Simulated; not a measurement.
# GeCs2F6, r2SCAN: a self-consistent calculation at fixed positions

Program: an electronic-structure code (development build), plane waves with its own PAW datasets. The cell is a known structure type with other elements put in, at an estimated volume, with no exact symmetry. It was generated, and needn't be a real material. It carries a charge of +2 e.

## Input

Lengths are in Å, energies in eV and positions fractional. Keys for the starting density, mixing and convergence are left out.

```yaml
crystal:
  lattice:
    - [-0.07629015, 4.50994732, 4.50901154]
    - [4.54744303, -0.20440557, 4.63712798]
    - [4.55391637, 4.64453709, -0.21087993]
  atoms:
    - { symbol: Ge, position: [0.007556, 0.989581, 0.033223] }
    - { symbol: Cs, position: [0.238801, 0.239181, 0.238559] }
    - { symbol: Cs, position: [0.748129, 0.751244, 0.754555] }
    - { symbol: F, position: [0.783837, 0.221616, 0.208025] }
    - { symbol: F, position: [0.188617, 0.788439, 0.239642] }
    - { symbol: F, position: [0.164045, 0.806236, 0.812638] }
    - { symbol: F, position: [0.802891, 0.214088, 0.79407] }
    - { symbol: F, position: [0.180055, 0.194541, 0.812088] }
    - { symbol: F, position: [0.78887, 0.780346, 0.220124] }
kpoints:
  mp_grid: { grid: [4, 4, 4], shift: [0.5, 0.5, 0.5] }
magnetization:
  spin_polarized: true
scf:
  occupations: { method: fermi_dirac, width: 0.0783 }
hamiltonian:
  pseudopotentials: { kind: paw }
  xc: r2scan
total_charge: 2
basis:
  ecutwfc: 500
```

## Result

- Free energy: -20539.9586 eV per cell, -2282.2176 eV per atom (its zero depends on the PAW datasets)
- Energy extrapolated to zero smearing: -20539.9061 eV per cell
- Valence electrons: 72
- k-points at the start of the run: 32
- Spin: collinear
- Total spin moment of the cell: about 2.0 μB

Electrons near each atom are the smooth valence density's integral over a sphere (radii in Å: Ge 1.40, Cs 1.40, F 0.96). The spheres may overlap, only waves up to 11 Å⁻¹ are summed, and the values aren't ionic charges. The spin moments are the program's own, from other spheres that don't overlap.

| Atom | Electrons | Spin moment, μB |
|---|---|---|
| Ge 1 | 13.96 | -0.01 |
| Cs 2 | 6.60 | 0.03 |
| Cs 3 | 6.60 | 0.02 |
| F 4 | 6.59 | 0.18 |
| F 5 | 6.65 | 0.09 |
| F 6 | 6.57 | 0.26 |
| F 7 | 6.39 | 0.67 |
| F 8 | 6.61 | 0.26 |
| F 9 | 6.49 | 0.42 |

Long-wave Fourier components of the smooth valence density, as the integral over the cell of the density times exp(-iG·r), in electrons:

| h k l | d, Å | Re | Im |
|---|---|---|---|
| 0 0 1 | 5.498 | 22.1 | -3.47 |
| 0 1 0 | 5.487 | 22.0 | 0.85 |
| 1 0 0 | 5.295 | 25.5 | 0.63 |
| 1 1 1 | 5.179 | 20.5 | -2.54 |
| 1 0 1 | 4.670 | 14.4 | -1.53 |
| 1 1 0 | 4.669 | 15.3 | -1.21 |
| 0 1 1 | 4.588 | 15.0 | -2.27 |
| 0 1 -1 | 3.428 | 8.72 | -0.20 |
| 1 0 -1 | 3.303 | 10.5 | -0.58 |
| 1 -1 0 | 3.299 | 10.1 | -3.47 |
| 1 1 2 | 3.247 | 7.62 | -0.97 |
| 1 2 1 | 3.242 | 8.43 | -2.16 |
| 2 1 1 | 3.188 | 9.48 | -0.56 |
| 1 1 -1 | 2.879 | 6.00 | 0.61 |

This state isn't known to be the ground state.
